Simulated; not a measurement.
# Cu2S2Co2O2, r2SCAN0: a self-consistent calculation at fixed positions

Program: an electronic-structure code (development build), plane waves with its own PAW datasets. The cell is a known structure type with other elements put in, at an estimated volume. It was generated, and needn't be a real material.

## Input

Lengths are in Å, energies in eV and positions fractional. Keys for the starting density, mixing and convergence are left out.

```yaml
crystal:
  lattice:
    - [3.780617, 0.0, 0.0]
    - [0.0, 3.780617, 0.0]
    - [0.0, 0.0, 8.551618]
  atoms:
    - { symbol: Cu, position: [0.75, 0.25, 0.5] }
    - { symbol: Cu, position: [0.25, 0.75, 0.5] }
    - { symbol: S, position: [0.25, 0.25, 0.3442] }
    - { symbol: S, position: [0.75, 0.75, 0.6558] }
    - { symbol: Co, position: [0.25, 0.75, 0.0] }
    - { symbol: Co, position: [0.75, 0.25, 0.0] }
    - { symbol: O, position: [0.25, 0.25, 0.9256] }
    - { symbol: O, position: [0.75, 0.75, 0.0744] }
kpoints:
  mp_grid: { grid: [3, 3, 2], shift: [0, 0, 0] }
magnetization:
  spin_polarized: false
scf:
  occupations: { method: fermi_dirac }
hamiltonian:
  pseudopotentials: { kind: paw }
  xc: r2scan0
basis:
  ecutwfc: 500
```

## Result

The hybrid ran on the mesh above. Its free energy and density were then corrected to a 5×5×2 mesh, by adding the change that an r2SCAN run showed between the two meshes.

- Free energy: -26456.9800 eV per cell, -3307.1225 eV per atom (its zero depends on the PAW datasets)
- Valence electrons: 96
- k-points at the start of the run: 6
- Spin: not polarised

Electrons near each atom are the smooth valence density's integral over a sphere (radii in Å: Cu 1.40, S 1.32, Co 1.39, O 0.95). The spheres may overlap, only waves up to 11 Å⁻¹ are summed, and the values aren't ionic charges.

| Atom | Electrons |
|---|---|
| Cu 1 | 18.88 |
| Cu 2 | 18.88 |
| S 3 | 5.31 |
| S 4 | 5.31 |
| Co 5 | 16.80 |
| Co 6 | 16.80 |
| O 7 | 5.67 |
| O 8 | 5.67 |

Long-wave Fourier components of the smooth valence density, as its integral over the cell times exp(-iG·r), in electrons:

| h k l | d, Å | Re | Im |
|---|---|---|---|
| 0 0 1 | 8.552 | 0.19 | 0.00 |
| 0 0 2 | 4.276 | 64.6 | 0.00 |
| 0 1 1 | 3.458 | -0.86 | 0.00 |
| 0 1 -1 | 3.458 | 0.86 | 0.00 |
| 1 0 1 | 3.458 | -0.86 | 0.00 |
| 1 0 -1 | 3.458 | 0.86 | 0.00 |
| 0 0 3 | 2.850 | 1.66 | 0.00 |
| 0 1 2 | 2.832 | 11.2 | 0.00 |
| 0 1 -2 | 2.832 | -11.2 | 0.00 |
| 1 0 2 | 2.832 | 11.2 | 0.00 |
| 1 0 -2 | 2.832 | -11.2 | 0.00 |
| 1 1 0 | 2.673 | 38.9 | 0.00 |
| 1 -1 0 | 2.673 | -38.9 | 0.00 |
| 1 1 1 | 2.551 | -8.85 | 0.00 |

This state isn't known to be the ground state.
